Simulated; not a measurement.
# Sc4Te4, PBE: a self-consistent calculation at fixed positions

Program: an electronic-structure code (development build), plane waves with its own PAW datasets. The cell is strained, with displaced atoms. It was generated, and needn't be a real material.

## Input

Lengths are in Å, energies in eV and positions fractional. Keys for the starting density, mixing and convergence are left out.

```yaml
crystal:
  lattice:
    - [5.878512, 3.52464, 0.035043]
    - [-2.002352, 3.598856, -0.024864]
    - [0.048942, -0.018653, 6.675821]
  atoms:
    - { symbol: Sc, position: [0.017861, 0.996115, 0.961264] }
    - { symbol: Sc, position: [0.4836, 0.50587, 0.984138] }
    - { symbol: Sc, position: [0.032601, 0.958563, 0.491278] }
    - { symbol: Sc, position: [0.476678, 0.444137, 0.537277] }
    - { symbol: Te, position: [0.154191, 0.517139, 0.255153] }
    - { symbol: Te, position: [0.688841, 0.004213, 0.235098] }
    - { symbol: Te, position: [0.340748, 0.992096, 0.7481] }
    - { symbol: Te, position: [0.838774, 0.496504, 0.719802] }
kpoints:
  mp_grid: { grid: [3, 5, 3], shift: [0.5, 0.0, 0.5] }
magnetization:
  spin_polarized: false
scf:
  occupations: { method: methfessel_paxton, width: 0.0216 }
  lower_state_search: "off"
hamiltonian:
  pseudopotentials: { kind: paw }
  xc: pbe
basis:
  ecutwfc: 420
```

## Result

- Free energy: -36470.4260 eV per cell, -4558.8033 eV per atom (its zero depends on the PAW datasets)
- Energy extrapolated to zero smearing: -36470.4260 eV per cell
- Valence electrons: 108
- k-points at the start of the run: 23
- Spin: not polarised

Electrons near each atom are the smooth valence density's integral over a sphere (radii in Å: Sc 1.40, Te 1.40). The spheres may overlap, only waves up to 11 Å⁻¹ are summed, and the values aren't ionic charges.

| Atom | Electrons |
|---|---|
| Sc 1 | 9.70 |
| Sc 2 | 9.66 |
| Sc 3 | 9.85 |
| Sc 4 | 9.78 |
| Te 5 | 14.39 |
| Te 6 | 14.24 |
| Te 7 | 14.55 |
| Te 8 | 14.34 |

Long-wave Fourier components of the smooth valence density, as its integral over the cell times exp(-iG·r), in electrons:

| h k l | d, Å | Re | Im |
|---|---|---|---|
| 1 0 0 | 6.850 | 2.46 | -3.88 |
| 0 0 1 | 6.675 | -2.05 | 4.77 |
| 1 0 1 | 4.806 | -0.32 | -3.20 |
| 1 0 -1 | 4.756 | -4.13 | 4.60 |
| 0 1 0 | 4.116 | 0.28 | 1.10 |
| 1 1 0 | 3.580 | 8.43 | 4.72 |
| 0 1 -1 | 3.523 | 1.49 | 1.76 |
| 0 1 1 | 3.484 | 3.84 | 0.14 |
| 1 -1 0 | 3.479 | 4.41 | -4.46 |
| 2 0 0 | 3.425 | 6.74 | 1.02 |
| 0 0 2 | 3.338 | -14.6 | -3.12 |
| 1 1 -1 | 3.162 | -32.5 | -2.95 |
| 1 1 1 | 3.148 | 35.5 | 0.26 |
| 1 -1 1 | 3.105 | 33.9 | 9.34 |

This state isn't known to be the ground state.
